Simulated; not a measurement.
# Ge2, a composed functional: a self-consistent calculation at fixed positions

Program: an electronic-structure code (development build), plane waves with its own PAW datasets. The cell is a known structure type with other elements put in, at an estimated volume. It was generated, and needn't be a real material.

## Input

Lengths are in Å, energies in eV and positions fractional. Keys for the starting density, mixing and convergence are left out.

```yaml
crystal:
  lattice:
    - [-0.00463855, 3.68040856, 0.00407013]
    - [3.67002907, -0.00463855, 0.00152693]
    - [1.83149661, 1.8346903, -2.90092247]
  atoms:
    - { symbol: Ge, position: [0.454329, 0.425141, 0.158725] }
    - { symbol: Ge, position: [0.94622, 0.996432, 0.997431] }
kpoints:
  mp_grid: { grid: [6, 6, 6], shift: [0.0, 0.5, 0.5] }
magnetization:
  spin_polarized: false
scf:
  occupations: { method: cold, width: 0.0568 }
  lower_state_search: "off"
hamiltonian:
  pseudopotentials: { kind: paw }
  xc: { exchange: r2scan, correlation: pbesol }
basis:
  ecutwfc: 500
```

## Result

- Free energy: -8615.6225 eV per cell, -4307.8113 eV per atom (its zero depends on the PAW datasets)
- Energy extrapolated to zero smearing: -8615.6223 eV per cell
- Valence electrons: 28
- k-points at the start of the run: 108
- Spin: not polarised

Electrons near each atom are the smooth valence density's integral over a sphere (radii in Å: Ge 1.40). The spheres may overlap, only waves up to 11 Å⁻¹ are summed, and the values aren't ionic charges.

| Atom | Electrons |
|---|---|
| Ge 1 | 13.04 |
| Ge 2 | 13.04 |

Long-wave Fourier components of the smooth valence density, as its integral over the cell times exp(-iG·r), in electrons:

| h k l | d, Å | Re | Im |
|---|---|---|---|
| 1 0 0 | 3.112 | -0.16 | 0.48 |
| 1 0 1 | 3.106 | 1.78 | 9.91 |
| 0 1 0 | 3.104 | 1.07 | -4.26 |
| 0 1 1 | 3.101 | 1.33 | 5.36 |
| 0 0 1 | 2.904 | 14.6 | -7.81 |
| 1 -1 0 | 2.602 | 17.1 | 1.13 |
| 1 1 1 | 2.595 | 16.8 | 1.15 |
| 1 -1 -1 | 1.939 | 11.6 | 7.21 |
| 1 1 0 | 1.937 | 11.7 | 7.32 |
| 1 -1 1 | 1.937 | 9.41 | -4.25 |
| 1 1 2 | 1.933 | 8.87 | -3.99 |
| 2 0 1 | 1.840 | 11.4 | 1.54 |
| 0 2 1 | 1.835 | 13.4 | 0.03 |
| 1 0 -1 | 1.715 | 4.12 | -3.98 |

This state isn't known to be the ground state.
